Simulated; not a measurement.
# K3Br3, a composed functional: a self-consistent calculation at fixed positions

Program: an electronic-structure code (development build), plane waves with its own PAW datasets. The cell is strained, with displaced atoms. It was generated, and needn't be a real material.

## Input

Lengths are in Å, energies in eV and positions fractional. Keys for the starting density, mixing and convergence are left out.

```yaml
crystal:
  lattice:
    - [2.369559, 4.037436, -0.018701]
    - [-4.681236, -0.03343, 0.056093]
    - [-0.154139, 0.029653, 12.55064]
  atoms:
    - { symbol: K, position: [0.98839, 0.96074, 0.43727] }
    - { symbol: K, position: [0.948488, 0.983783, 0.768278] }
    - { symbol: K, position: [0.002517, 0.008472, 0.085396] }
    - { symbol: Br, position: [0.642304, 0.263267, 0.606923] }
    - { symbol: Br, position: [0.709721, 0.297973, 0.936411] }
    - { symbol: Br, position: [0.643213, 0.313581, 0.262734] }
kpoints:
  mp_grid: { grid: [5, 5, 2], shift: [0.5, 0.0, 0.5] }
magnetization:
  spin_polarized: false
scf:
  occupations: { method: fermi_dirac }
  lower_state_search: "off"
hamiltonian:
  pseudopotentials: { kind: paw }
  xc:
    exchange: { pbe: { weight: 1.0, kappa: 1.004, mu: 0.1425 } }
    correlation: lda
basis:
  ecutwfc: 420
```

## Result

- Free energy: -12973.4604 eV per cell, -2162.2434 eV per atom (its zero depends on the PAW datasets)
- Energy extrapolated to zero smearing: -12973.4604 eV per cell
- Valence electrons: 48
- k-points at the start of the run: 25
- Spin: not polarised

Electrons near each atom are the smooth valence density's integral over a sphere (radii in Å: K 1.40, Br 1.40). The spheres may overlap, only waves up to 11 Å⁻¹ are summed, and the values aren't ionic charges.

| Atom | Electrons |
|---|---|
| K 1 | 7.80 |
| K 2 | 7.83 |
| K 3 | 7.83 |
| Br 4 | 6.12 |
| Br 5 | 6.14 |
| Br 6 | 6.10 |

Long-wave Fourier components of the smooth valence density, as its integral over the cell times exp(-iG·r), in electrons:

| h k l | d, Å | Re | Im |
|---|---|---|---|
| 0 0 1 | 12.548 | 0.83 | 0.90 |
| 0 0 2 | 6.274 | 1.13 | -0.16 |
| 0 0 3 | 4.183 | -0.01 | -5.19 |
| 1 -1 0 | 4.070 | 9.32 | -8.93 |
| 1 0 0 | 4.020 | 11.7 | 13.6 |
| 0 1 0 | 4.019 | 15.1 | -11.0 |
| 1 -1 -1 | 3.893 | 2.27 | 2.70 |
| 0 1 1 | 3.854 | -0.17 | -0.10 |
| 1 -1 1 | 3.851 | -3.02 | 1.04 |
| 1 0 1 | 3.834 | -0.55 | 1.52 |
| 1 0 -1 | 3.823 | 3.75 | -0.20 |
| 0 1 -1 | 3.802 | -0.38 | -3.25 |
| 1 -1 -2 | 3.444 | 0.18 | -0.84 |
| 0 1 2 | 3.421 | -0.20 | -0.18 |

This state isn't known to be the ground state.
